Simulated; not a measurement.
# Mn2VGa, PBE: a self-consistent calculation at fixed positions

Program: an electronic-structure code (development build), plane waves with its own PAW datasets. The cell is a known structure type with other elements put in, at an estimated volume, with no exact symmetry. It was generated, and needn't be a real material.

## Input

Lengths are in Å, energies in eV and positions fractional. Keys for the starting density, mixing and convergence are left out.

```yaml
crystal:
  lattice:
    - [0.041877, 3.116071, 3.052508]
    - [3.073004, 0.021761, 3.072624]
    - [3.073748, 3.136932, 0.021017]
  atoms:
    - { symbol: Mn, position: [0.211032, 0.312578, 0.152137], spin: 3.76, spin_axis: [0.0, 0.0, 1.0] }
    - { symbol: Mn, position: [0.691946, 0.78628, 0.764648], spin: 3.76, spin_axis: [0.86603, 0.0, -0.5] }
    - { symbol: V, position: [0.493628, 0.560783, 0.488968] }
    - { symbol: Ga, position: [0.058737, 0.990033, 0.970026] }
kpoints:
  mp_grid: { grid: [5, 5, 5], shift: [0.5, 0.0, 0.0] }
magnetization:
  noncollinear: true
  spin_orbit: false
scf:
  occupations: { method: fermi_dirac, width: 0.1268 }
hamiltonian:
  pseudopotentials: { kind: paw }
  xc: pbe
basis:
  ecutwfc: 420
```

## Result

The moments were held by a constraint that the input above leaves out: spin_locking {"lock_directions": true}.

- Free energy: -14492.1571 eV per cell, -3623.0393 eV per atom (its zero depends on the PAW datasets)
- Energy extrapolated to zero smearing: -14492.0252 eV per cell
- Valence electrons: 56
- k-points at the start of the run: 63
- Spin: spinor wavefunctions
- Total spin moment of the cell: about (1.1, 0.0, 0.3) μB

Electrons near each atom are the smooth valence density's integral over a sphere (radii in Å: Mn 1.40, V 1.40, Ga 1.40). The spheres may overlap, only waves up to 11 Å⁻¹ are summed, and the values aren't ionic charges. The spin moments are the program's own, under a smooth weight round each atom that overlaps its neighbours', so an atom can show some of a neighbour's spin and they needn't add up to the total.

| Atom | Electrons | Spin moment (x, y, z), μB |
|---|---|---|
| Mn 1 | 14.66 | -0.03, 0.00, 1.66 |
| Mn 2 | 14.59 | 1.76, 0.00, -1.05 |
| V 3 | 12.27 | -0.65, 0.00, -0.33 |
| Ga 4 | 12.43 | 0.03, 0.00, 0.01 |

Long-wave Fourier components of the smooth valence density, as the integral over the cell of the density times exp(-iG·r), in electrons:

| h k l | d, Å | Re | Im |
|---|---|---|---|
| 1 1 1 | 3.581 | -3.83 | 0.17 |
| 0 0 1 | 3.548 | 8.16 | 3.29 |
| 0 1 0 | 3.548 | -0.57 | 4.68 |
| 1 0 0 | 3.516 | -1.38 | -4.35 |
| 1 0 1 | 3.115 | 0.47 | -11.8 |
| 0 1 1 | 3.052 | -3.34 | 0.66 |
| 1 1 0 | 3.052 | -4.14 | -5.54 |
| 1 1 2 | 2.195 | 25.5 | 6.05 |
| 2 1 1 | 2.180 | 26.2 | 3.66 |
| 0 1 -1 | 2.180 | 25.3 | -11.6 |
| 1 2 1 | 2.173 | 28.3 | -5.08 |
| 1 -1 0 | 2.165 | 25.4 | 8.80 |
| 1 0 -1 | 2.144 | 26.8 | -3.40 |
| 2 1 2 | 1.881 | 5.72 | 3.85 |
